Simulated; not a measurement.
# Tl2Ca4Cl2O6BP, revPBE: a self-consistent calculation at fixed positions

Program: an electronic-structure code (development build), plane waves with its own PAW datasets. The cell is a stack of two films. It was generated, and needn't be a real material.

## Input

Lengths are in Å, energies in eV and positions fractional. Keys for the starting density, mixing and convergence are left out.

```yaml
crystal:
  lattice:
    - [3.571496, 0.018349, -0.004235]
    - [-1.769857, 3.075934, -0.010104]
    - [-0.030051, -0.100142, 25.242527]
  atoms:
    - { symbol: Tl, position: [0.08282, 0.52793, 0.49131] }
    - { symbol: Tl, position: [0.72918, 0.877387, 0.051986] }
    - { symbol: Ca, position: [0.708532, 0.845164, 0.368931] }
    - { symbol: Ca, position: [0.08474, 0.585814, 0.813402] }
    - { symbol: Ca, position: [0.715835, 0.862175, 0.620591] }
    - { symbol: Ca, position: [0.073627, 0.581965, 0.177743] }
    - { symbol: Cl, position: [0.418289, 0.208311, 0.267022] }
    - { symbol: Cl, position: [0.374452, 0.205839, 0.719478] }
    - { symbol: O, position: [0.097203, 0.541079, 0.390813] }
    - { symbol: O, position: [0.73145, 0.858772, 0.840659] }
    - { symbol: O, position: [0.038756, 0.561062, 0.600825] }
    - { symbol: O, position: [0.710443, 0.901428, 0.152798] }
    - { symbol: O, position: [0.704642, 0.846501, 0.49455] }
    - { symbol: O, position: [0.038082, 0.519775, 0.05282] }
    - { symbol: B, position: [0.176747, 0.694881, 0.933329] }
    - { symbol: P, position: [0.45901, 0.373556, 0.959866] }
kpoints:
  mp_grid: { grid: [6, 6, 1], shift: [0.5, 0.5, 0.0] }
magnetization:
  spin_polarized: false
scf:
  occupations: { method: fermi_dirac }
  lower_state_search: "off"
hamiltonian:
  pseudopotentials: { kind: paw }
  xc: revpbe
basis:
  ecutwfc: 420
```

## Result

- Free energy: -36687.1334 eV per cell, -2292.9458 eV per atom (its zero depends on the PAW datasets)
- Energy extrapolated to zero smearing: -36687.0986 eV per cell
- Valence electrons: 124
- k-points at the start of the run: 18
- Spin: not polarised

Electrons near each atom are the smooth valence density's integral over a sphere (radii in Å: Tl 1.40, Ca 1.40, Cl 1.28, O 0.95, B 1.15, P 1.39). The spheres may overlap, only waves up to 11 Å⁻¹ are summed, and the values aren't ionic charges.

| Atom | Electrons |
|---|---|
| Tl 1 | 11.54 |
| Tl 2 | 11.56 |
| Ca 3 | 8.87 |
| Ca 4 | 8.79 |
| Ca 5 | 8.90 |
| Ca 6 | 8.79 |
| Cl 7 | 6.23 |
| Cl 8 | 6.21 |
| O 9 | 5.70 |
| O 10 | 5.62 |
| O 11 | 5.69 |
| O 12 | 5.68 |
| O 13 | 5.74 |
| O 14 | 5.74 |
| B 15 | 2.43 |
| P 16 | 4.55 |

Long-wave Fourier components of the smooth valence density, as its integral over the cell times exp(-iG·r), in electrons:

| h k l | d, Å | Re | Im |
|---|---|---|---|
| 0 0 1 | 25.242 | -4.10 | -4.96 |
| 0 0 2 | 12.621 | 11.5 | -6.90 |
| 0 0 3 | 8.414 | -9.26 | -11.3 |
| 0 0 4 | 6.311 | -5.00 | -9.61 |
| 0 0 5 | 5.048 | 13.2 | -10.2 |
| 0 0 6 | 4.207 | 15.3 | -4.56 |
| 0 0 7 | 3.606 | -17.3 | -10.1 |
| 0 0 8 | 3.155 | 6.67 | 2.50 |
| 1 0 0 | 3.105 | 15.6 | 12.0 |
| 0 1 0 | 3.085 | -8.83 | 27.7 |
| 1 0 -1 | 3.084 | -6.01 | 1.90 |
| 1 0 1 | 3.079 | -0.87 | 1.69 |
| 1 -1 0 | 3.077 | -9.48 | 21.7 |
| 0 1 -1 | 3.065 | 3.60 | -1.30 |

This state isn't known to be the ground state.
